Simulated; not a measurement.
# CuF6Rb2K, PBE +U: a self-consistent calculation at fixed positions

Program: an electronic-structure code (development build), plane waves with its own PAW datasets. The cell is a known structure type with other elements put in, at an estimated volume. It was generated, and needn't be a real material.

## Input

Lengths are in Å, energies in eV and positions fractional. Keys for the starting density, mixing and convergence are left out.

```yaml
crystal:
  lattice:
    - [0.0, 4.42752564, 4.42752564]
    - [4.42752564, 0.0, 4.42752564]
    - [4.42752564, 4.42752564, 0.0]
  atoms:
    - { symbol: Cu, position: [0.0, 0.0, 0.0], spin: 1.0 }
    - { symbol: F, position: [0.7843, 0.2157, 0.2157] }
    - { symbol: F, position: [0.2157, 0.7843, 0.2157] }
    - { symbol: F, position: [0.2157, 0.7843, 0.7843] }
    - { symbol: F, position: [0.7843, 0.2157, 0.7843] }
    - { symbol: F, position: [0.2157, 0.2157, 0.7843] }
    - { symbol: F, position: [0.7843, 0.7843, 0.2157] }
    - { symbol: Rb, position: [0.25, 0.25, 0.25] }
    - { symbol: Rb, position: [0.75, 0.75, 0.75] }
    - { symbol: K, position: [0.5, 0.5, 0.5] }
kpoints:
  mp_grid: { grid: [4, 4, 4], shift: [0.0, 0.0, 0.0] }
magnetization:
  spin_polarized: true
scf:
  occupations: { method: fermi_dirac }
  lower_state_search: "off"
hamiltonian:
  pseudopotentials: { kind: paw }
  xc: pbe
  hubbard:
    projectors: all-electron-ortho-atomic
    sites: [{ l: d, u_eff: 6.05, site: 0 }]
    double_counting: amf
basis:
  ecutwfc: 420
```

## Result

- Free energy: -19555.3574 eV per cell, -1955.5357 eV per atom (its zero depends on the PAW datasets)
- Energy extrapolated to zero smearing: -19555.3573 eV per cell
- Valence electrons: 88
- k-points at the start of the run: 36 (the crystal's symmetry wasn't imposed)
- Spin: collinear
- Total spin moment of the cell: about 0.0 μB

Electrons near each atom are the smooth valence density's integral over a sphere (radii in Å: Cu 1.40, F 0.96, Rb 1.40, K 1.40). The spheres may overlap, only waves up to 11 Å⁻¹ are summed, and the values aren't ionic charges. The spin moments are the program's own, from other spheres that don't overlap.

| Atom | Electrons | Spin moment, μB |
|---|---|---|
| Cu 1 | 19.32 | -0.01 |
| F 2 | 6.70 | 0.06 |
| F 3 | 6.70 | 0.06 |
| F 4 | 6.70 | 0.06 |
| F 5 | 6.70 | 0.06 |
| F 6 | 6.70 | -0.11 |
| F 7 | 6.70 | -0.11 |
| Rb 8 | 7.43 | 0.00 |
| Rb 9 | 7.43 | 0.00 |
| K 10 | 7.94 | 0.00 |

Eigenvalues of the Hubbard occupation matrices (spin up; spin down):

- Cu 1 3d: 0.36 0.99 0.99 0.99 0.99; 0.37 0.99 0.99 0.99 0.99

Long-wave Fourier components of the smooth valence density, as its integral over the cell times exp(-iG·r), in electrons:

| h k l | d, Å | Re | Im |
|---|---|---|---|
| 0 0 1 | 5.112 | 18.1 | 0.00 |
| 0 1 0 | 5.112 | 18.1 | 0.00 |
| 1 0 0 | 5.112 | 18.1 | 0.00 |
| 1 1 1 | 5.112 | 18.1 | 0.00 |
| 0 1 1 | 4.428 | 24.6 | 0.00 |
| 1 0 1 | 4.428 | 24.6 | 0.00 |
| 1 1 0 | 4.428 | 24.6 | 0.00 |
| 0 1 -1 | 3.131 | 19.2 | 0.00 |
| 1 0 -1 | 3.131 | 19.2 | 0.00 |
| 1 1 2 | 3.131 | 19.2 | 0.00 |
| 1 2 1 | 3.131 | 19.2 | 0.00 |
| 1 -1 0 | 3.131 | 19.2 | 0.00 |
| 2 1 1 | 3.131 | 19.2 | 0.00 |
| 0 1 2 | 2.670 | 7.04 | 0.00 |

This state isn't known to be the ground state.
